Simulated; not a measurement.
# K2La2Sb2, PBE: a self-consistent calculation at fixed positions

Program: an electronic-structure code (development build), plane waves with its own PAW datasets. The cell is a known structure type with other elements put in, at an estimated volume. It was generated, and needn't be a real material.

## Input

Lengths are in Å, energies in eV and positions fractional. Keys for the starting density, mixing and convergence are left out.

```yaml
crystal:
  lattice:
    - [4.935856, 0.0, 0.0]
    - [-2.467928, 4.274582, 0.0]
    - [0.0, 0.0, 11.415526]
  atoms:
    - { symbol: K, position: [0.0, 0.0, 0.0] }
    - { symbol: K, position: [0.0, 0.0, 0.5] }
    - { symbol: La, position: [0.3333, 0.6667, 0.75] }
    - { symbol: La, position: [0.6666, 0.3333, 0.25] }
    - { symbol: Sb, position: [0.3333, 0.6667, 0.25] }
    - { symbol: Sb, position: [0.6666, 0.3333, 0.75] }
kpoints:
  mp_grid: { grid: [4, 4, 2], shift: [0.0, 0.0, 0.0] }
magnetization:
  spin_polarized: false
scf:
  occupations: { method: fermi_dirac, width: 0.0108 }
  lower_state_search: "off"
hamiltonian:
  pseudopotentials: { kind: paw }
  xc: pbe
basis:
  ecutwfc: 420
```

## Result

- Free energy: -28545.3789 eV per cell, -4757.5632 eV per atom (its zero depends on the PAW datasets)
- Energy extrapolated to zero smearing: -28545.3776 eV per cell
- Valence electrons: 70
- k-points at the start of the run: 14
- Spin: not polarised

Electrons near each atom are the smooth valence density's integral over a sphere (radii in Å: K 1.40, La 1.40, Sb 1.40). The spheres may overlap, only waves up to 11 Å⁻¹ are summed, and the values aren't ionic charges.

| Atom | Electrons |
|---|---|
| K 1 | 7.82 |
| K 2 | 7.82 |
| La 3 | 8.38 |
| La 4 | 8.38 |
| Sb 5 | 13.42 |
| Sb 6 | 13.42 |

Long-wave Fourier components of the smooth valence density, as its integral over the cell times exp(-iG·r), in electrons:

| h k l | d, Å | Re | Im |
|---|---|---|---|
| 0 0 2 | 5.708 | -27.0 | 0.00 |
| 0 1 0 | 4.275 | -4.88 | 0.00 |
| 1 0 0 | 4.275 | -4.89 | -0.01 |
| 1 -1 0 | 4.275 | -4.89 | -0.01 |
| 0 1 1 | 4.003 | 8.87 | 0.00 |
| 0 1 -1 | 4.003 | -8.87 | 0.00 |
| 1 0 1 | 4.003 | -8.87 | 0.00 |
| 1 0 -1 | 4.003 | 8.87 | 0.00 |
| 1 -1 1 | 4.003 | 8.87 | 0.00 |
| 1 -1 -1 | 4.003 | -8.87 | 0.00 |
| 0 1 2 | 3.421 | 25.9 | 0.00 |
| 0 1 -2 | 3.421 | 25.9 | 0.00 |
| 1 0 2 | 3.421 | 26.0 | 0.00 |
| 1 0 -2 | 3.421 | 26.0 | 0.00 |

This state isn't known to be the ground state.
